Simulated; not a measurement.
# Fe4NScRh3B, r2SCAN: a self-consistent calculation at fixed positions

Program: an electronic-structure code (development build), plane waves with its own PAW datasets. The cell is a stack of two films. It was generated, and needn't be a real material.

## Input

Lengths are in Å, energies in eV and positions fractional. Keys for the starting density, mixing and convergence are left out.

```yaml
crystal:
  lattice:
    - [4.125292, -0.016004, -0.013053]
    - [0.016004, -4.025274, -0.224253]
    - [-0.029718, 0.510561, 9.022913]
  atoms:
    - { symbol: Fe, position: [0.889563, 0.443127, 0.294975] }
    - { symbol: Fe, position: [0.350746, 0.492408, 0.108237] }
    - { symbol: Fe, position: [0.349874, 0.938422, 0.294331] }
    - { symbol: Fe, position: [0.878328, 0.967355, 0.089654] }
    - { symbol: "N", position: [0.615752, 0.218583, 0.191282] }
    - { symbol: Sc, position: [0.518147, 0.634687, 0.81922] }
    - { symbol: Rh, position: [0.029152, 0.204449, 0.814815] }
    - { symbol: Rh, position: [0.001206, 0.694128, 0.57955] }
    - { symbol: Rh, position: [0.504047, 0.16707, 0.566725] }
    - { symbol: B, position: [0.01092, 0.120812, 0.57846] }
kpoints:
  mp_grid: { grid: [4, 5, 2], shift: [0.5, 0.0, 0.5] }
magnetization:
  spin_polarized: false
scf:
  occupations: { method: fermi_dirac }
  lower_state_search: "off"
hamiltonian:
  pseudopotentials: { kind: paw }
  xc: r2scan
basis:
  ecutwfc: 500
```

## Result

- Free energy: -39864.5501 eV per cell, -3986.4550 eV per atom (its zero depends on the PAW datasets)
- Energy extrapolated to zero smearing: -39864.2642 eV per cell
- Valence electrons: 134
- k-points at the start of the run: 20
- Spin: not polarised

Electrons near each atom are the smooth valence density's integral over a sphere (radii in Å: Fe 1.40, N 1.02, Sc 1.40, Rh 1.40, B 1.15). The spheres may overlap, only waves up to 11 Å⁻¹ are summed, and the values aren't ionic charges.

| Atom | Electrons |
|---|---|
| Fe 1 | 16.15 |
| Fe 2 | 16.01 |
| Fe 3 | 15.71 |
| Fe 4 | 16.10 |
| N 5 | 5.43 |
| Sc 6 | 9.45 |
| Rh 7 | 16.26 |
| Rh 8 | 16.65 |
| Rh 9 | 16.41 |
| B 10 | 3.78 |

Long-wave Fourier components of the smooth valence density, as its integral over the cell times exp(-iG·r), in electrons:

| h k l | d, Å | Re | Im |
|---|---|---|---|
| 0 0 1 | 8.980 | -2.46 | -12.2 |
| 0 0 2 | 4.490 | -14.4 | -21.2 |
| 1 0 0 | 4.125 | 8.26 | -2.52 |
| 0 1 0 | 4.006 | 2.31 | -8.55 |
| 0 1 -1 | 3.821 | -6.08 | -2.20 |
| 1 0 -1 | 3.757 | 1.06 | -6.42 |
| 1 0 1 | 3.740 | 0.76 | 6.98 |
| 0 1 1 | 3.515 | 0.50 | -0.89 |
| 0 1 -2 | 3.171 | 0.84 | 8.45 |
| 1 0 -2 | 3.047 | -3.25 | -0.26 |
| 1 0 2 | 3.029 | -0.15 | 5.31 |
| 0 0 3 | 2.994 | -12.9 | 12.2 |
| 1 1 0 | 2.885 | 3.01 | 3.47 |
| 1 -1 0 | 2.863 | -4.81 | -1.34 |

This state isn't known to be the ground state.
